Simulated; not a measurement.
# RbLaS2, Hartree-Fock: a self-consistent calculation at fixed positions

Program: an electronic-structure code (development build), plane waves with its own PAW datasets. The cell is a known structure type with other elements put in, at an estimated volume. It was generated, and needn't be a real material.

## Input

Lengths are in Å, energies in eV and positions fractional. Keys for the starting density, mixing and convergence are left out.

```yaml
crystal:
  lattice:
    - [4.367355, 0.0, 0.0]
    - [-2.183678, 3.782245, 0.0]
    - [-2.183678, 1.260745, 7.225058]
  atoms:
    - { symbol: Rb, position: [0.0, 0.0, 0.0] }
    - { symbol: La, position: [0.5, 0.5, 0.5] }
    - { symbol: S, position: [0.24472, 0.75528, 0.73416] }
    - { symbol: S, position: [0.75528, 0.24472, 0.26584] }
kpoints:
  mp_grid: { grid: [3, 3, 2], shift: [0, 0, 0] }
magnetization:
  spin_polarized: false
scf:
  occupations: { method: fermi_dirac }
hamiltonian:
  pseudopotentials: { kind: paw }
  xc: hf
basis:
  ecutwfc: 420
```

## Result

The hybrid ran on the mesh above. Its free energy and density were then corrected to a 5×5×3 mesh, by adding the change that a PBE run showed between the two meshes.

- Free energy: -11191.5802 eV per cell, -2797.8950 eV per atom (its zero depends on the PAW datasets)
- Valence electrons: 32
- k-points at the start of the run: 8
- Spin: not polarised

Electrons near each atom are the smooth valence density's integral over a sphere (radii in Å: Rb 1.40, La 1.40, S 1.32). The spheres may overlap, only waves up to 11 Å⁻¹ are summed, and the values aren't ionic charges.

| Atom | Electrons |
|---|---|
| Rb 1 | 7.52 |
| La 2 | 7.87 |
| S 3 | 5.43 |
| S 4 | 5.43 |

Long-wave Fourier components of the smooth valence density, as its integral over the cell times exp(-iG·r), in electrons:

| h k l | d, Å | Re | Im |
|---|---|---|---|
| 0 0 1 | 7.225 | -2.14 | 0.00 |
| 1 0 0 | 3.726 | 0.32 | 0.00 |
| 0 1 0 | 3.726 | 0.32 | 0.00 |
| 1 -1 -1 | 3.726 | 0.32 | 0.00 |
| 0 0 2 | 3.612 | 3.21 | 0.00 |
| 1 0 -1 | 3.571 | 2.98 | 0.00 |
| 0 1 1 | 3.571 | 2.98 | 0.00 |
| 1 -1 0 | 3.571 | 2.98 | 0.00 |
| 0 1 -1 | 3.102 | 14.3 | 0.00 |
| 1 0 1 | 3.102 | 14.3 | 0.00 |
| 1 -1 -2 | 3.102 | 14.3 | 0.00 |
| 0 1 2 | 2.850 | 1.22 | 0.00 |
| 1 0 -2 | 2.850 | 1.22 | 0.00 |
| 1 -1 1 | 2.850 | 1.22 | 0.00 |

This state isn't known to be the ground state.
